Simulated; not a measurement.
# Ga3As4, r2SCAN: a self-consistent calculation at fixed positions

Program: an electronic-structure code (development build), plane waves with its own PAW datasets. The cell is a crystal's, with a point defect. It was generated, and needn't be a real material.

## Input

Lengths are in Å, energies in eV and positions fractional. Keys for the starting density, mixing and convergence are left out.

```yaml
crystal:
  lattice:
    - [-2.859174, 5.716701, 2.958351]
    - [2.676261, -2.878956, 5.775001]
    - [2.767988, 2.844342, -0.06317]
  atoms:
    - { symbol: Ga, position: [0.000766, 0.992612, 0.997511] }
    - { symbol: Ga, position: [0.991639, 0.501336, 0.505751] }
    - { symbol: Ga, position: [0.504909, 0.747713, 0.743016] }
    - { symbol: As, position: [0.126447, 0.193855, 0.451526] }
    - { symbol: As, position: [0.1233, 0.682177, 0.962386] }
    - { symbol: As, position: [0.624261, 0.940296, 0.184891] }
    - { symbol: As, position: [0.615779, 0.427683, 0.700487] }
kpoints:
  mp_grid: { grid: [3, 3, 5], shift: [0.5, 0.5, 0.5] }
magnetization:
  spin_polarized: false
scf:
  occupations: { method: fermi_dirac, width: 0.0741 }
  lower_state_search: "off"
hamiltonian:
  pseudopotentials: { kind: paw }
  xc: r2scan
basis:
  ecutwfc: 500
```

## Result

- Free energy: -30828.9451 eV per cell, -4404.1350 eV per atom (its zero depends on the PAW datasets)
- Energy extrapolated to zero smearing: -30828.9121 eV per cell
- Valence electrons: 99
- k-points at the start of the run: 23
- Spin: not polarised

Electrons near each atom are the smooth valence density's integral over a sphere (radii in Å: Ga 1.40, As 1.40). The spheres may overlap, only waves up to 11 Å⁻¹ are summed, and the values aren't ionic charges.

| Atom | Electrons |
|---|---|
| Ga 1 | 12.06 |
| Ga 2 | 12.13 |
| Ga 3 | 12.08 |
| As 4 | 13.99 |
| As 5 | 14.19 |
| As 6 | 13.95 |
| As 7 | 13.76 |

Long-wave Fourier components of the smooth valence density, as its integral over the cell times exp(-iG·r), in electrons:

| h k l | d, Å | Re | Im |
|---|---|---|---|
| 0 1 0 | 6.914 | -0.65 | 11.1 |
| 1 0 0 | 6.673 | 11.3 | 0.28 |
| 1 -1 0 | 5.168 | -0.04 | 10.4 |
| 1 1 0 | 4.504 | -0.78 | -8.80 |
| 1 0 1 | 3.807 | -0.61 | -10.5 |
| 0 0 1 | 3.797 | 0.84 | 10.3 |
| 0 2 0 | 3.457 | 8.76 | 1.05 |
| 1 -1 1 | 3.450 | 8.28 | 1.37 |
| 2 0 0 | 3.337 | 30.0 | -42.4 |
| 0 1 1 | 3.328 | 11.4 | 1.29 |
| 0 1 -1 | 3.327 | 24.9 | 42.8 |
| 1 -2 0 | 3.257 | 28.4 | 41.4 |
| 1 1 1 | 3.230 | 30.4 | 42.8 |
| 2 -1 0 | 3.180 | -0.88 | -10.5 |

This state isn't known to be the ground state.
